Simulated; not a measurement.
# FePd, PBE: a self-consistent calculation at fixed positions

Program: an electronic-structure code (development build), plane waves with its own PAW datasets. The cell is a known structure type with other elements put in, then strained and with its atoms displaced. It was generated, and needn't be a real material.

## Input

Lengths are in Å, energies in eV and positions fractional. Keys for the starting density, mixing and convergence are left out.

```yaml
crystal:
  lattice:
    - [3.070282, -0.036417, 0.042615]
    - [-0.036417, 3.055087, 0.002998]
    - [0.042615, 0.002998, 2.972382]
  atoms:
    - { symbol: Fe, position: [0.499045, 0.542307, 0.498287] }
    - { symbol: Pd, position: [0.026653, 0.005673, 0.026696] }
kpoints:
  mp_grid: { grid: [6, 6, 6], shift: [0.5, 0.0, 0.0] }
magnetization:
  spin_polarized: false
scf:
  occupations: { method: methfessel_paxton, width: 0.2212 }
  lower_state_search: "off"
hamiltonian:
  pseudopotentials: { kind: paw }
  xc: pbe
basis:
  ecutwfc: 420
```

## Result

- Free energy: -11452.1251 eV per cell, -5726.0625 eV per atom (its zero depends on the PAW datasets)
- Energy extrapolated to zero smearing: -11452.1275 eV per cell
- Valence electrons: 34
- k-points at the start of the run: 108
- Spin: not polarised

Electrons near each atom are the smooth valence density's integral over a sphere (radii in Å: Fe 1.40, Pd 1.40). The spheres may overlap, only waves up to 11 Å⁻¹ are summed, and the values aren't ionic charges.

| Atom | Electrons |
|---|---|
| Fe 1 | 15.62 |
| Pd 2 | 17.43 |

Long-wave Fourier components of the smooth valence density, as the integral over the cell of the density times exp(-iG·r), in electrons:

| h k l | d, Å | Re | Im |
|---|---|---|---|
| 1 0 0 | 3.069 | 0.10 | -2.05 |
| 0 1 0 | 3.054 | 0.65 | 2.63 |
| 0 0 1 | 2.971 | 0.02 | -2.06 |
| 1 -1 0 | 2.191 | 17.1 | 1.35 |
| 1 0 1 | 2.166 | 16.8 | -2.56 |
| 1 1 0 | 2.139 | 16.5 | -3.92 |
| 0 1 1 | 2.132 | 16.5 | -3.87 |
| 0 1 -1 | 2.127 | 16.5 | -1.36 |
| 1 0 -1 | 2.105 | 16.7 | -0.04 |
| 1 -1 1 | 1.779 | -1.33 | -3.85 |
| 1 1 1 | 1.754 | -1.57 | -0.34 |
| 1 -1 -1 | 1.748 | -1.16 | -1.66 |
| 1 1 -1 | 1.719 | -1.19 | 1.70 |
| 2 0 0 | 1.534 | 10.4 | -1.40 |

This state isn't known to be the ground state. Spin polarisation was switched off, and a magnetic state may lie much lower.
